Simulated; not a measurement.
# O6Ba2YRu, PBE: a self-consistent calculation at fixed positions

Program: an electronic-structure code (development build), plane waves with its own PAW datasets. The cell is strained, with displaced atoms. It was generated, and needn't be a real material.

## Input

Lengths are in Å, energies in eV and positions fractional. Keys for the starting density, mixing and convergence are left out.

```yaml
crystal:
  lattice:
    - [-0.01344, 4.186732, 4.155204]
    - [4.178632, 0.01843, 4.123334]
    - [4.233772, 4.210002, -0.03671]
  atoms:
    - { symbol: O, position: [0.718001, 0.283169, 0.236149] }
    - { symbol: O, position: [0.283337, 0.719649, 0.278895] }
    - { symbol: O, position: [0.218278, 0.750998, 0.726819] }
    - { symbol: O, position: [0.75943, 0.273055, 0.704507] }
    - { symbol: O, position: [0.233816, 0.29111, 0.748607] }
    - { symbol: O, position: [0.740304, 0.76739, 0.236052] }
    - { symbol: Ba, position: [0.257017, 0.283119, 0.212571] }
    - { symbol: Ba, position: [0.745323, 0.749449, 0.742986] }
    - { symbol: "Y", position: [0.940117, 0.037227, 0.983007] }
    - { symbol: Ru, position: [0.490408, 0.52206, 0.502418] }
kpoints:
  mp_grid: { grid: [4, 4, 4], shift: [0.0, 0.5, 0.5] }
magnetization:
  spin_polarized: false
scf:
  occupations: { method: fermi_dirac }
  lower_state_search: "off"
hamiltonian:
  pseudopotentials: { kind: paw }
  xc: pbe
basis:
  ecutwfc: 420
```

## Result

- Free energy: -25038.6300 eV per cell, -2503.8630 eV per atom (its zero depends on the PAW datasets)
- Energy extrapolated to zero smearing: -25038.4977 eV per cell
- Valence electrons: 83
- k-points at the start of the run: 32
- Spin: not polarised

Electrons near each atom are the smooth valence density's integral over a sphere (radii in Å: O 0.95, Ba 1.40, Y 1.40, Ru 1.40). The spheres may overlap, only waves up to 11 Å⁻¹ are summed, and the values aren't ionic charges.

| Atom | Electrons |
|---|---|
| O 1 | 5.66 |
| O 2 | 5.69 |
| O 3 | 5.67 |
| O 4 | 5.76 |
| O 5 | 5.63 |
| O 6 | 5.73 |
| Ba 7 | 7.38 |
| Ba 8 | 7.38 |
| Y 9 | 9.67 |
| Ru 10 | 15.82 |

Long-wave Fourier components of the smooth valence density, as its integral over the cell times exp(-iG·r), in electrons:

| h k l | d, Å | Re | Im |
|---|---|---|---|
| 0 0 1 | 4.878 | -6.04 | 1.05 |
| 1 0 0 | 4.843 | -6.36 | 2.32 |
| 1 1 1 | 4.821 | -8.30 | 2.95 |
| 0 1 0 | 4.793 | -9.89 | 0.19 |
| 0 1 1 | 4.212 | 18.2 | -3.89 |
| 1 0 1 | 4.189 | 18.0 | 7.93 |
| 1 1 0 | 4.157 | 18.4 | 2.16 |
| 1 1 2 | 2.985 | 13.1 | -0.89 |
| 1 0 -1 | 2.983 | 11.9 | -1.56 |
| 1 -1 0 | 2.956 | 11.6 | 6.50 |
| 0 1 -1 | 2.952 | 12.2 | -4.14 |
| 2 1 1 | 2.949 | 10.8 | 7.92 |
| 1 2 1 | 2.935 | 12.3 | -1.65 |
| 0 1 2 | 2.554 | -3.84 | 1.00 |

This state isn't known to be the ground state.
